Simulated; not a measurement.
# OsZnBa2O6, PBE +U with spin-orbit coupling: a self-consistent calculation at fixed positions

Program: an electronic-structure code (development build), plane waves with its own PAW datasets. The cell is a known structure type with other elements put in, at an estimated volume. It was generated, and needn't be a real material.

## Input

Lengths are in Å, energies in eV and positions fractional. Keys for the starting density, mixing and convergence are left out.

```yaml
crystal:
  lattice:
    - [0.0, 4.02028739, 4.02028739]
    - [4.02028739, 0.0, 4.02028739]
    - [4.02028739, 4.02028739, 0.0]
  atoms:
    - { symbol: Os, position: [0.0, 0.0, 0.0] }
    - { symbol: Zn, position: [0.5, 0.5, 0.5] }
    - { symbol: Ba, position: [0.25, 0.25, 0.25] }
    - { symbol: Ba, position: [0.75, 0.75, 0.75] }
    - { symbol: O, position: [0.763662743, 0.236337257, 0.236337257] }
    - { symbol: O, position: [0.236337257, 0.763662743, 0.763662743] }
    - { symbol: O, position: [0.236337257, 0.763662743, 0.236337257] }
    - { symbol: O, position: [0.763662743, 0.236337257, 0.763662743] }
    - { symbol: O, position: [0.236337257, 0.236337257, 0.763662743] }
    - { symbol: O, position: [0.763662743, 0.763662743, 0.236337257] }
kpoints:
  mp_grid: { grid: [4, 4, 4], shift: [0.0, 0.0, 0.0] }
magnetization:
  noncollinear: true
  spin_orbit: true
scf:
  occupations: { method: fermi_dirac, width: 0.0249 }
hamiltonian:
  pseudopotentials: { kind: paw_fr }
  xc: pbe
  hubbard:
    projectors: all-electron-ortho-atomic
    sites: [{ species: Os, l: d, u_eff: 1.52 }]
basis:
  ecutwfc: 420
```

## Result

- Free energy: -30048.5317 eV per cell, -3004.8532 eV per atom (its zero depends on the PAW datasets)
- Energy extrapolated to zero smearing: -30048.5274 eV per cell
- Valence electrons: 84
- k-points at the start of the run: 8
- Spin: spinor wavefunctions, with every site's spin moment under 0.01 μB

Electrons near each atom are the smooth valence density's integral over a sphere (radii in Å: Os 1.40, Zn 1.40, Ba 1.40, O 0.95). The spheres may overlap, only waves up to 11 Å⁻¹ are summed, and the values aren't ionic charges.

| Atom | Electrons |
|---|---|
| Os 1 | 16.04 |
| Zn 2 | 11.43 |
| Ba 3 | 7.40 |
| Ba 4 | 7.40 |
| O 5 | 5.74 |
| O 6 | 5.74 |
| O 7 | 5.74 |
| O 8 | 5.74 |
| O 9 | 5.74 |
| O 10 | 5.74 |

Eigenvalues of the Hubbard occupation matrices (spin and orbital together):

- Os 1 5d: 0.45 0.45 0.45 0.45 0.47 0.47 0.75 0.75 0.75 0.75

Long-wave Fourier components of the smooth valence density, as its integral over the cell times exp(-iG·r), in electrons:

| h k l | d, Å | Re | Im |
|---|---|---|---|
| 0 0 1 | 4.642 | 4.84 | 0.00 |
| 0 1 0 | 4.642 | 4.84 | 0.00 |
| 1 0 0 | 4.642 | 4.84 | 0.00 |
| 1 1 1 | 4.642 | 4.84 | 0.00 |
| 0 1 1 | 4.020 | 20.6 | 0.00 |
| 1 0 1 | 4.020 | 20.6 | 0.00 |
| 1 1 0 | 4.020 | 20.6 | 0.00 |
| 0 1 -1 | 2.843 | 14.2 | 0.00 |
| 1 0 -1 | 2.843 | 14.2 | 0.00 |
| 1 1 2 | 2.843 | 14.2 | 0.00 |
| 1 2 1 | 2.843 | 14.2 | 0.00 |
| 1 -1 0 | 2.843 | 14.2 | 0.00 |
| 2 1 1 | 2.843 | 14.2 | 0.00 |
| 0 1 2 | 2.424 | -1.15 | 0.00 |

A later search on this cell and these settings reached a state 17 meV per atom lower, so the state above isn't the ground state.
